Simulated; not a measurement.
# Ni2Os4O8, PBE +U: a self-consistent calculation at fixed positions

Program: an electronic-structure code (development build), plane waves with its own PAW datasets. The cell is a known structure type with other elements put in, at an estimated volume. It was generated, and needn't be a real material.

## Input

Lengths are in Å, energies in eV and positions fractional. Keys for the starting density, mixing and convergence are left out.

```yaml
crystal:
  lattice:
    - [0.0, 5.83572862, 0.0]
    - [5.83572862, 0.0, 0.0]
    - [2.91786381, 2.91786381, -4.25893057]
  atoms:
    - { symbol: Ni, position: [0.625, 0.375, 0.25], spin: 2.0 }
    - { symbol: Ni, position: [0.375, 0.625, 0.75], spin: 2.0 }
    - { symbol: Os, position: [0.0, 0.0, 0.0], spin: 2.0 }
    - { symbol: Os, position: [0.0, 0.5, 0.5], spin: 2.0 }
    - { symbol: Os, position: [0.5, 0.0, 0.0], spin: 2.0 }
    - { symbol: Os, position: [0.0, 0.0, 0.5], spin: 2.0 }
    - { symbol: O, position: [0.2158, 0.2337, 0.5326] }
    - { symbol: O, position: [0.2337, 0.7516, 0.0326] }
    - { symbol: O, position: [0.7516, 0.2337, 0.5326] }
    - { symbol: O, position: [0.2337, 0.2158, 0.0326] }
    - { symbol: O, position: [0.7842, 0.7663, 0.4674] }
    - { symbol: O, position: [0.7663, 0.7842, 0.9674] }
    - { symbol: O, position: [0.2484, 0.7663, 0.4674] }
    - { symbol: O, position: [0.7663, 0.2484, 0.9674] }
kpoints:
  mp_grid: { grid: [4, 4, 4], shift: [0.0, 0.0, 0.5] }
magnetization:
  spin_polarized: true
scf:
  occupations: { method: methfessel_paxton, width: 0.0146 }
hamiltonian:
  pseudopotentials: { kind: paw }
  xc: pbe
  hubbard:
    projectors: all-electron-ortho-atomic
    sites: [{ species: Ni, l: d, u_eff: 5.39 }]
basis:
  ecutwfc: 420
```

## Result

- Free energy: -61737.2855 eV per cell, -4409.8061 eV per atom (its zero depends on the PAW datasets)
- Energy extrapolated to zero smearing: -61737.2855 eV per cell
- Valence electrons: 148
- k-points at the start of the run: 32 (the crystal's symmetry wasn't imposed)
- Spin: collinear
- Total spin moment of the cell: about 8.0 μB

Electrons near each atom are the smooth valence density's integral over a sphere (radii in Å: Ni 1.38, Os 1.40, O 0.95). The spheres may overlap, only waves up to 11 Å⁻¹ are summed, and the values aren't ionic charges. The spin moments are the program's own, from other spheres that don't overlap.

| Atom | Electrons | Spin moment, μB |
|---|---|---|
| Ni 1 | 17.87 | 1.12 |
| Ni 2 | 17.87 | 1.12 |
| Os 3 | 15.65 | 0.76 |
| Os 4 | 15.65 | 0.76 |
| Os 5 | 15.65 | 0.76 |
| Os 6 | 15.65 | 0.76 |
| O 7 | 5.87 | 0.09 |
| O 8 | 5.86 | 0.12 |
| O 9 | 5.87 | 0.10 |
| O 10 | 5.86 | 0.12 |
| O 11 | 5.87 | 0.10 |
| O 12 | 5.86 | 0.12 |
| O 13 | 5.87 | 0.09 |
| O 14 | 5.86 | 0.12 |

Long-wave Fourier components of the smooth valence density, as its integral over the cell times exp(-iG·r), in electrons:

| h k l | d, Å | Re | Im |
|---|---|---|---|
| 0 1 0 | 4.814 | 7.09 | 0.00 |
| 1 0 0 | 4.814 | 7.03 | 0.01 |
| 0 1 1 | 4.814 | 7.09 | 0.00 |
| 1 0 1 | 4.814 | -7.03 | -0.01 |
| 0 0 1 | 4.259 | -0.09 | 0.00 |
| 1 1 0 | 2.964 | 27.8 | -0.03 |
| 1 -1 1 | 2.964 | -27.8 | 0.03 |
| 1 -1 -1 | 2.964 | 27.8 | -0.03 |
| 1 1 2 | 2.964 | -27.8 | 0.03 |
| 0 2 1 | 2.918 | 27.2 | 0.00 |
| 2 0 1 | 2.918 | -27.4 | 0.06 |
| 0 1 -1 | 2.553 | 29.8 | 0.00 |
| 1 0 -1 | 2.553 | -29.8 | 0.08 |
| 0 1 2 | 2.553 | 29.8 | 0.00 |

This state isn't known to be the ground state.
